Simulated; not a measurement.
# Br, PBE: a self-consistent calculation at fixed positions

Program: an electronic-structure code (development build), plane waves with its own PAW datasets. The system is an isolated atom, molecule or cluster in a periodic box.

## Input

Lengths are in Å, energies in eV and positions fractional. Keys for the starting density, mixing and convergence are left out.

```yaml
crystal:
  lattice:
    - [9.122999, 0.0, 0.0]
    - [0.0, 7.506031, 0.0]
    - [0.0, 0.0, 9.135901]
  atoms:
    - { symbol: Br, position: [0.180481, 0.101113, 0.058982] }
kpoints:
  mp_grid: { grid: [1, 1, 1], shift: [0.0, 0.0, 0.0] }
magnetization:
  spin_polarized: false
scf:
  occupations: { method: fermi_dirac }
  lower_state_search: "off"
hamiltonian:
  pseudopotentials: { kind: paw }
  xc: pbe
basis:
  ecutwfc: 420
```

## Result

- Free energy: -2781.8207 eV per cell, -2781.8207 eV per atom (its zero depends on the PAW datasets)
- Energy extrapolated to zero smearing: -2781.6855 eV per cell
- Valence electrons: 7
- k-points at the start of the run: 1
- Spin: not polarised

Electrons near each atom are the smooth valence density's integral over a sphere (radii in Å: Br 1.40). The spheres may overlap, only waves up to 11 Å⁻¹ are summed, and the values aren't ionic charges.

| Atom | Electrons |
|---|---|
| Br 1 | 5.71 |

Long-wave Fourier components of the smooth valence density, as its integral over the cell times exp(-iG·r), in electrons:

| h k l | d, Å | Re | Im |
|---|---|---|---|
| 0 0 1 | 9.136 | 5.89 | -2.29 |
| 1 0 0 | 9.123 | 2.67 | -5.72 |
| 0 1 0 | 7.506 | 4.84 | -3.57 |
| 1 0 1 | 6.455 | 0.38 | -5.70 |
| 1 0 -1 | 6.455 | 4.12 | -3.95 |
| 0 1 1 | 5.800 | 2.91 | -4.60 |
| 0 1 -1 | 5.800 | 5.25 | -1.42 |
| 1 1 0 | 5.796 | -1.07 | -5.33 |
| 1 -1 0 | 5.796 | 4.78 | -2.60 |
| 1 1 1 | 4.894 | -2.65 | -4.15 |
| 1 1 -1 | 4.894 | 0.84 | -4.85 |
| 1 -1 1 | 4.894 | 3.18 | -3.76 |
| 1 -1 -1 | 4.894 | 4.88 | -0.63 |
| 0 0 2 | 4.568 | 3.45 | -3.16 |

This state isn't known to be the ground state.
